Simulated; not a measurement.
# Ba2Ti2O6, r2SCAN +U: a self-consistent calculation at fixed positions

Program: an electronic-structure code (development build), plane waves with its own PAW datasets. The cell matches entry 2100858 of the Crystallography Open Database, at 0.999 times its volume per atom.

## Input

Lengths are in Å, energies in eV and positions fractional. Keys for the starting density, mixing and convergence are left out.

```yaml
crystal:
  lattice:
    - [3.99896232, 0.0, 0.0]
    - [0.0, 3.99896232, 0.0]
    - [0.0, 0.0, 8.03431702]
  atoms:
    - { symbol: Ba, position: [0.0, 0.0, 0.0] }
    - { symbol: Ba, position: [0.0, 0.0, 0.5] }
    - { symbol: Ti, position: [0.5, 0.5, 0.241] }
    - { symbol: Ti, position: [0.5, 0.5, 0.741] }
    - { symbol: O, position: [0.5, 0.5, 0.008] }
    - { symbol: O, position: [0.5, 0.5, 0.508] }
    - { symbol: O, position: [0.5, 0.0, 0.2575] }
    - { symbol: O, position: [0.5, 0.0, 0.7575] }
    - { symbol: O, position: [0.0, 0.5, 0.2575] }
    - { symbol: O, position: [0.0, 0.5, 0.7575] }
kpoints:
  mp_grid: { grid: [5, 5, 3], shift: [0.5, 0.5, 0.0] }
magnetization:
  spin_polarized: true
scf:
  occupations: { method: fermi_dirac }
hamiltonian:
  pseudopotentials: { kind: paw }
  xc: r2scan
  hubbard:
    projectors: all-electron-ortho-atomic
    sites: [{ species: Ti, l: d, u_eff: 6.34 }]
basis:
  ecutwfc: 500
```

## Result

- Free energy: -20357.0918 eV per cell, -2035.7092 eV per atom (its zero depends on the PAW datasets)
- Energy extrapolated to zero smearing: -20357.0918 eV per cell
- Valence electrons: 80
- k-points at the start of the run: 12
- Spin: collinear, with every site's spin moment under 0.01 μB

Electrons near each atom are the smooth valence density's integral over a sphere (radii in Å: Ba 1.40, Ti 1.40, O 0.95). The spheres may overlap, only waves up to 11 Å⁻¹ are summed, and the values aren't ionic charges.

| Atom | Electrons |
|---|---|
| Ba 1 | 7.45 |
| Ba 2 | 7.45 |
| Ti 3 | 11.54 |
| Ti 4 | 11.54 |
| O 5 | 5.79 |
| O 6 | 5.79 |
| O 7 | 5.78 |
| O 8 | 5.78 |
| O 9 | 5.78 |
| O 10 | 5.78 |

Long-wave Fourier components of the smooth valence density, as its integral over the cell times exp(-iG·r), in electrons:

| h k l | d, Å | Re | Im |
|---|---|---|---|
| 0 0 2 | 4.017 | -16.7 | -1.04 |
| 0 1 0 | 3.999 | -16.8 | 0.00 |
| 1 0 0 | 3.999 | -16.8 | 0.00 |
| 0 1 2 | 2.834 | 10.7 | 2.45 |
| 0 1 -2 | 2.834 | 10.7 | -2.45 |
| 1 0 2 | 2.834 | 10.7 | 2.45 |
| 1 0 -2 | 2.834 | 10.7 | -2.45 |
| 1 1 0 | 2.828 | 10.7 | 0.00 |
| 1 -1 0 | 2.828 | 10.7 | 0.00 |
| 1 1 2 | 2.312 | 14.5 | -3.43 |
| 1 1 -2 | 2.312 | 14.5 | 3.43 |
| 1 -1 2 | 2.312 | 14.5 | -3.43 |
| 1 -1 -2 | 2.312 | 14.5 | 3.43 |
| 0 0 4 | 2.009 | 29.3 | -1.48 |

This state isn't known to be the ground state.
